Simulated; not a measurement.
# Ir2LiO6Ag3, a composed functional: a self-consistent calculation at fixed positions

Program: an electronic-structure code (development build), plane waves with its own PAW datasets. The cell is a known structure type with other elements put in, then strained and with its atoms displaced. It was generated, and needn't be a real material.

## Input

Lengths are in Å, energies in eV and positions fractional. Keys for the starting density, mixing and convergence are left out.

```yaml
crystal:
  lattice:
    - [2.709355, 4.502076, 0.023625]
    - [2.679828, -4.484999, -0.024427]
    - [1.824082, -0.027635, -6.325167]
  atoms:
    - { symbol: Ir, position: [0.344233, 0.64373, 0.029205] }
    - { symbol: Ir, position: [0.637917, 0.293536, 0.031379] }
    - { symbol: Li, position: [0.971009, 0.951566, 0.004033] }
    - { symbol: O, position: [0.418842, 0.389308, 0.886719] }
    - { symbol: O, position: [0.653625, 0.623043, 0.133923] }
    - { symbol: O, position: [0.70155, 0.050377, 0.815979] }
    - { symbol: O, position: [0.986601, 0.332858, 0.190133] }
    - { symbol: O, position: [0.277177, 0.879187, 0.166373] }
    - { symbol: O, position: [0.138885, 0.758825, 0.834012] }
    - { symbol: Ag, position: [0.834632, 0.164012, 0.499266] }
    - { symbol: Ag, position: [0.157808, 0.798633, 0.506025] }
    - { symbol: Ag, position: [0.48786, 0.46868, 0.518883] }
kpoints:
  mp_grid: { grid: [4, 4, 3], shift: [0.5, 0.0, 0.5] }
magnetization:
  spin_polarized: false
scf:
  occupations: { method: fermi_dirac }
  lower_state_search: "off"
hamiltonian:
  pseudopotentials: { kind: paw }
  xc:
    exchange: { pbe: { weight: 1.0, kappa: 1.132, mu: 0.1289 } }
    correlation: pbesol
basis:
  ecutwfc: 420
```

## Result

- Free energy: -49769.7664 eV per cell, -4147.4805 eV per atom (its zero depends on the PAW datasets)
- Energy extrapolated to zero smearing: -49769.6759 eV per cell
- Valence electrons: 130
- k-points at the start of the run: 24
- Spin: not polarised

Electrons near each atom are the smooth valence density's integral over a sphere (radii in Å: Ir 1.40, Li 1.40, O 0.95, Ag 1.40). The spheres may overlap, only waves up to 11 Å⁻¹ are summed, and the values aren't ionic charges.

| Atom | Electrons |
|---|---|
| Ir 1 | 17.44 |
| Ir 2 | 16.57 |
| Li 3 | 3.90 |
| O 4 | 5.87 |
| O 5 | 5.81 |
| O 6 | 5.62 |
| O 7 | 5.77 |
| O 8 | 5.83 |
| O 9 | 5.59 |
| Ag 10 | 18.26 |
| Ag 11 | 18.04 |
| Ag 12 | 17.89 |

Long-wave Fourier components of the smooth valence density, as its integral over the cell times exp(-iG·r), in electrons:

| h k l | d, Å | Re | Im |
|---|---|---|---|
| 0 0 1 | 6.325 | -1.71 | -3.55 |
| 1 0 0 | 4.504 | -13.9 | -3.21 |
| 1 -1 0 | 4.493 | -14.6 | 0.86 |
| 0 1 0 | 4.469 | -13.2 | -0.21 |
| 1 0 1 | 4.162 | -15.9 | -3.08 |
| 0 1 1 | 4.161 | -8.75 | 6.41 |
| 1 -1 -1 | 3.682 | -6.16 | -3.04 |
| 1 -1 1 | 3.645 | -3.88 | 2.92 |
| 1 0 -1 | 3.318 | -14.4 | 0.91 |
| 0 1 -1 | 3.290 | -7.32 | -2.15 |
| 0 0 2 | 3.162 | 49.0 | -11.3 |
| 0 1 2 | 2.943 | -8.39 | 4.68 |
| 1 0 2 | 2.934 | -10.5 | 3.68 |
| 1 1 1 | 2.670 | -30.1 | 1.30 |

This state isn't known to be the ground state.
